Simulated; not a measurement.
# Ge4Zr2, r2SCAN: a self-consistent calculation at fixed positions

Program: an electronic-structure code (development build), plane waves with its own PAW datasets. The cell is a known structure type with other elements put in, at an estimated volume. It was generated, and needn't be a real material.

## Input

Lengths are in Å, energies in eV and positions fractional. Keys for the starting density, mixing and convergence are left out.

```yaml
crystal:
  lattice:
    - [3.674434, 0.0, 0.0]
    - [0.0, 3.674434, 0.0]
    - [0.0, 0.0, 7.525736]
  atoms:
    - { symbol: Ge, position: [0.0, 0.5, 0.33] }
    - { symbol: Ge, position: [0.5, 0.0, 0.67] }
    - { symbol: Ge, position: [0.0, 0.0, 0.0] }
    - { symbol: Ge, position: [0.5, 0.5, 0.0] }
    - { symbol: Zr, position: [0.0, 0.5, 0.735] }
    - { symbol: Zr, position: [0.5, 0.0, 0.265] }
kpoints:
  mp_grid: { grid: [5, 5, 3], shift: [0.0, 0.0, 0.5] }
magnetization:
  spin_polarized: false
scf:
  occupations: { method: fermi_dirac }
  lower_state_search: "off"
hamiltonian:
  pseudopotentials: { kind: paw }
  xc: r2scan
basis:
  ecutwfc: 500
```

## Result

- Free energy: -25602.8576 eV per cell, -4267.1429 eV per atom (its zero depends on the PAW datasets)
- Energy extrapolated to zero smearing: -25602.8064 eV per cell
- Valence electrons: 80
- k-points at the start of the run: 12
- Spin: not polarised

Electrons near each atom are the smooth valence density's integral over a sphere (radii in Å: Ge 1.40, Zr 1.40). The spheres may overlap, only waves up to 11 Å⁻¹ are summed, and the values aren't ionic charges.

| Atom | Electrons |
|---|---|
| Ge 1 | 13.31 |
| Ge 2 | 13.31 |
| Ge 3 | 13.48 |
| Ge 4 | 13.48 |
| Zr 5 | 10.36 |
| Zr 6 | 10.36 |

Long-wave Fourier components of the smooth valence density, as the integral over the cell of the density times exp(-iG·r), in electrons:

| h k l | d, Å | Re | Im |
|---|---|---|---|
| 0 0 1 | 7.526 | 11.5 | 0.00 |
| 0 0 2 | 3.763 | -4.81 | 0.00 |
| 0 1 1 | 3.302 | 0.00 | 4.76 |
| 0 1 -1 | 3.302 | 0.00 | -4.76 |
| 1 0 1 | 3.302 | 0.00 | -4.76 |
| 1 0 -1 | 3.302 | 0.00 | 4.76 |
| 0 1 2 | 2.629 | 0.00 | -13.4 |
| 0 1 -2 | 2.629 | 0.00 | 13.4 |
| 1 0 2 | 2.629 | 0.00 | 13.4 |
| 1 0 -2 | 2.629 | 0.00 | -13.4 |
| 1 1 0 | 2.598 | -9.58 | 0.00 |
| 1 -1 0 | 2.598 | -9.58 | 0.00 |
| 0 0 3 | 2.509 | 37.3 | 0.00 |
| 1 1 1 | 2.456 | 26.0 | 0.00 |

This state isn't known to be the ground state.
